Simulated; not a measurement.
# Mg2In4S8, PBE: a self-consistent calculation at fixed positions

Program: an electronic-structure code (development build), plane waves with its own PAW datasets. The cell matches entry 9012321 of the Crystallography Open Database, at 1.046 times its volume per atom.

## Input

Lengths are in Å, energies in eV and positions fractional. Keys for the starting density, mixing and convergence are left out.

```yaml
crystal:
  lattice:
    - [0.0, 5.424096, 5.424096]
    - [5.424096, 0.0, 5.424096]
    - [5.424096, 5.424096, 0.0]
  atoms:
    - { symbol: Mg, position: [0.0, 0.0, 0.0] }
    - { symbol: Mg, position: [0.25, 0.25, 0.25] }
    - { symbol: In, position: [0.625, 0.625, 0.625] }
    - { symbol: In, position: [0.125, 0.625, 0.625] }
    - { symbol: In, position: [0.625, 0.625, 0.125] }
    - { symbol: In, position: [0.625, 0.125, 0.625] }
    - { symbol: S, position: [0.384, 0.384, 0.384] }
    - { symbol: S, position: [0.402, 0.866, 0.866] }
    - { symbol: S, position: [0.384, 0.384, 0.848] }
    - { symbol: S, position: [0.866, 0.402, 0.866] }
    - { symbol: S, position: [0.848, 0.384, 0.384] }
    - { symbol: S, position: [0.866, 0.866, 0.866] }
    - { symbol: S, position: [0.384, 0.848, 0.384] }
    - { symbol: S, position: [0.866, 0.866, 0.402] }
kpoints:
  mp_grid: { grid: [3, 3, 3], shift: [0.0, 0.0, 0.0] }
magnetization:
  spin_polarized: false
scf:
  occupations: { method: fermi_dirac }
  lower_state_search: "off"
hamiltonian:
  pseudopotentials: { kind: paw }
  xc: pbe
basis:
  ecutwfc: 420
```

## Result

- Free energy: -33466.8699 eV per cell, -2390.4907 eV per atom (its zero depends on the PAW datasets)
- Energy extrapolated to zero smearing: -33466.8698 eV per cell
- Valence electrons: 120
- k-points at the start of the run: 4
- Spin: not polarised

Electrons near each atom are the smooth valence density's integral over a sphere (radii in Å: Mg 1.40, In 1.40, S 1.32). The spheres may overlap, only waves up to 11 Å⁻¹ are summed, and the values aren't ionic charges.

| Atom | Electrons |
|---|---|
| Mg 1 | 8.93 |
| Mg 2 | 8.93 |
| In 3 | 11.42 |
| In 4 | 11.42 |
| In 5 | 11.42 |
| In 6 | 11.42 |
| S 7 | 5.37 |
| S 8 | 5.37 |
| S 9 | 5.37 |
| S 10 | 5.37 |
| S 11 | 5.37 |
| S 12 | 5.37 |
| S 13 | 5.37 |
| S 14 | 5.37 |

Long-wave Fourier components of the smooth valence density, as its integral over the cell times exp(-iG·r), in electrons:

| h k l | d, Å | Re | Im |
|---|---|---|---|
| 0 0 1 | 6.263 | -9.25 | 9.25 |
| 0 1 0 | 6.263 | -9.25 | 9.25 |
| 1 0 0 | 6.263 | -9.25 | 9.25 |
| 1 1 1 | 6.263 | -9.25 | -9.25 |
| 0 1 -1 | 3.835 | 15.8 | 0.00 |
| 1 0 -1 | 3.835 | 15.8 | 0.00 |
| 1 1 2 | 3.835 | 15.8 | 0.00 |
| 1 2 1 | 3.835 | 15.8 | 0.00 |
| 1 -1 0 | 3.835 | 15.8 | 0.00 |
| 2 1 1 | 3.835 | 15.8 | 0.00 |
| 0 1 2 | 3.271 | 18.2 | 18.2 |
| 0 2 1 | 3.271 | 18.2 | 18.2 |
| 1 0 2 | 3.271 | 18.2 | 18.2 |
| 1 1 -1 | 3.271 | 18.2 | -18.2 |

This state isn't known to be the ground state.
